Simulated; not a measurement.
# Si2Pt2Th, a composed functional: a self-consistent calculation at fixed positions

Program: an electronic-structure code (development build), plane waves with its own PAW datasets. The cell is a known structure type with other elements put in, at an estimated volume, with no exact symmetry. It was generated, and needn't be a real material.

## Input

Lengths are in Å, energies in eV and positions fractional. Keys for the starting density, mixing and convergence are left out.

```yaml
crystal:
  lattice:
    - [0.00064438, 4.31274209, 0.01142071]
    - [4.33622182, 0.00064438, 0.01090481]
    - [2.1558951, 2.14356295, -4.99033946]
  atoms:
    - { symbol: Si, position: [0.373329, 0.381582, 0.258421] }
    - { symbol: Si, position: [0.618355, 0.611355, 0.766729] }
    - { symbol: Pt, position: [0.747361, 0.254255, 0.503689] }
    - { symbol: Pt, position: [0.238369, 0.736791, 0.515618] }
    - { symbol: Th, position: [0.01409, 0.000471, 0.999055] }
kpoints:
  mp_grid: { grid: [5, 5, 4], shift: [0.5, 0.0, 0.0] }
magnetization:
  spin_polarized: false
scf:
  occupations: { method: fermi_dirac }
  lower_state_search: "off"
hamiltonian:
  pseudopotentials: { kind: paw }
  xc:
    exchange: { pbe: { weight: 1.0, kappa: 1.268, mu: 0.2166 } }
    correlation: pbe
basis:
  ecutwfc: 420
```

## Result

- Free energy: -39577.9286 eV per cell, -7915.5857 eV per atom (its zero depends on the PAW datasets)
- Energy extrapolated to zero smearing: -39577.8892 eV per cell
- Valence electrons: 56
- k-points at the start of the run: 51
- Spin: not polarised

Electrons near each atom are the smooth valence density's integral over a sphere (radii in Å: Si 1.40, Pt 1.40, Th 1.40). The spheres may overlap, only waves up to 11 Å⁻¹ are summed, and the values aren't ionic charges.

| Atom | Electrons |
|---|---|
| Si 1 | 3.67 |
| Si 2 | 3.65 |
| Pt 3 | 17.16 |
| Pt 4 | 17.16 |
| Th 5 | 8.47 |

Long-wave Fourier components of the smooth valence density, as its integral over the cell times exp(-iG·r), in electrons:

| h k l | d, Å | Re | Im |
|---|---|---|---|
| 0 0 1 | 5.001 | -21.8 | 1.84 |
| 0 1 0 | 3.986 | 1.61 | -0.13 |
| 0 1 1 | 3.971 | 3.82 | 0.16 |
| 1 0 0 | 3.968 | 3.93 | -0.58 |
| 1 0 1 | 3.953 | 3.43 | -0.36 |
| 1 1 1 | 3.058 | -16.0 | -0.69 |
| 1 -1 0 | 3.057 | -16.0 | -0.70 |
| 0 1 -1 | 2.650 | 5.40 | 0.21 |
| 1 0 -1 | 2.645 | 2.40 | -0.31 |
| 0 1 2 | 2.637 | 4.07 | -0.13 |
| 1 0 2 | 2.631 | 2.71 | -0.25 |
| 1 1 0 | 2.618 | 21.5 | 1.14 |
| 1 -1 -1 | 2.609 | 21.4 | 1.21 |
| 1 -1 1 | 2.608 | 21.5 | -1.04 |

This state isn't known to be the ground state.
